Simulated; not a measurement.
# TlNH3O3, PBEsol: a self-consistent calculation at fixed positions

Program: an electronic-structure code (development build), plane waves with its own PAW datasets. The system is an isolated atom, molecule or cluster in a periodic box.

## Input

Lengths are in Å, energies in eV and positions fractional. Keys for the starting density, mixing and convergence are left out.

```yaml
crystal:
  lattice:
    - [12.460417, 0.0, 0.0]
    - [0.0, 12.460417, 0.0]
    - [0.0, 0.0, 12.460417]
  atoms:
    - { symbol: Tl, position: [0.5, 0.5, 0.5] }
    - { symbol: "N", position: [0.598213506, 0.598213506, 0.598213506] }
    - { symbol: H, position: [0.584049398, 0.584049398, 0.677584081] }
    - { symbol: H, position: [0.677584081, 0.584049398, 0.584049398] }
    - { symbol: H, position: [0.584049398, 0.677584081, 0.584049398] }
    - { symbol: O, position: [0.587144337, 0.412855663, 0.412855663] }
    - { symbol: O, position: [0.412855663, 0.587144337, 0.412855663] }
    - { symbol: O, position: [0.412855663, 0.412855663, 0.587144337] }
kpoints:
  mp_grid: { grid: [1, 1, 1], shift: [0.0, 0.0, 0.0] }
magnetization:
  spin_polarized: true
scf:
  occupations: { method: gaussian, width: 0.0142 }
hamiltonian:
  pseudopotentials: { kind: paw }
  xc: pbesol
basis:
  ecutwfc: 420
```

## Result

- Free energy: -13391.1248 eV per cell, -1673.8906 eV per atom (its zero depends on the PAW datasets)
- Energy extrapolated to zero smearing: -13391.1248 eV per cell
- Valence electrons: 39
- k-points at the start of the run: 1
- Spin: collinear
- Total spin moment of the cell: about 3.0 μB

Electrons near each atom are the smooth valence density's integral over a sphere (radii in Å: Tl 1.40, N 1.02, H 0.66, O 0.95). The spheres may overlap, only waves up to 11 Å⁻¹ are summed, and the values aren't ionic charges. The spin moments are the program's own, from other spheres that don't overlap.

| Atom | Electrons | Spin moment, μB |
|---|---|---|
| Tl 1 | 12.33 | 0.14 |
| N 2 | 5.52 | -0.01 |
| H 3 | 0.94 | 0.00 |
| H 4 | 0.94 | 0.00 |
| H 5 | 0.94 | 0.00 |
| O 6 | 5.43 | 0.81 |
| O 7 | 5.43 | 0.81 |
| O 8 | 5.43 | 0.81 |

Long-wave Fourier components of the smooth valence density, as its integral over the cell times exp(-iG·r), in electrons:

| h k l | d, Å | Re | Im |
|---|---|---|---|
| 0 0 1 | 12.460 | -33.6 | 1.22 |
| 0 1 0 | 12.460 | -33.6 | 1.22 |
| 1 0 0 | 12.460 | -33.6 | 1.22 |
| 0 1 1 | 8.811 | 28.2 | -1.54 |
| 0 1 -1 | 8.811 | 30.0 | 0.00 |
| 1 0 1 | 8.811 | 28.2 | -1.54 |
| 1 0 -1 | 8.811 | 30.0 | 0.00 |
| 1 1 0 | 8.811 | 28.2 | -1.54 |
| 1 -1 0 | 8.811 | 30.0 | 0.00 |
| 1 1 1 | 7.194 | -23.5 | -2.65 |
| 1 1 -1 | 7.194 | -26.0 | 4.43 |
| 1 -1 1 | 7.194 | -26.0 | 4.43 |
| 1 -1 -1 | 7.194 | -26.0 | -4.43 |
| 0 0 2 | 6.230 | 20.4 | -1.18 |

This state isn't known to be the ground state.
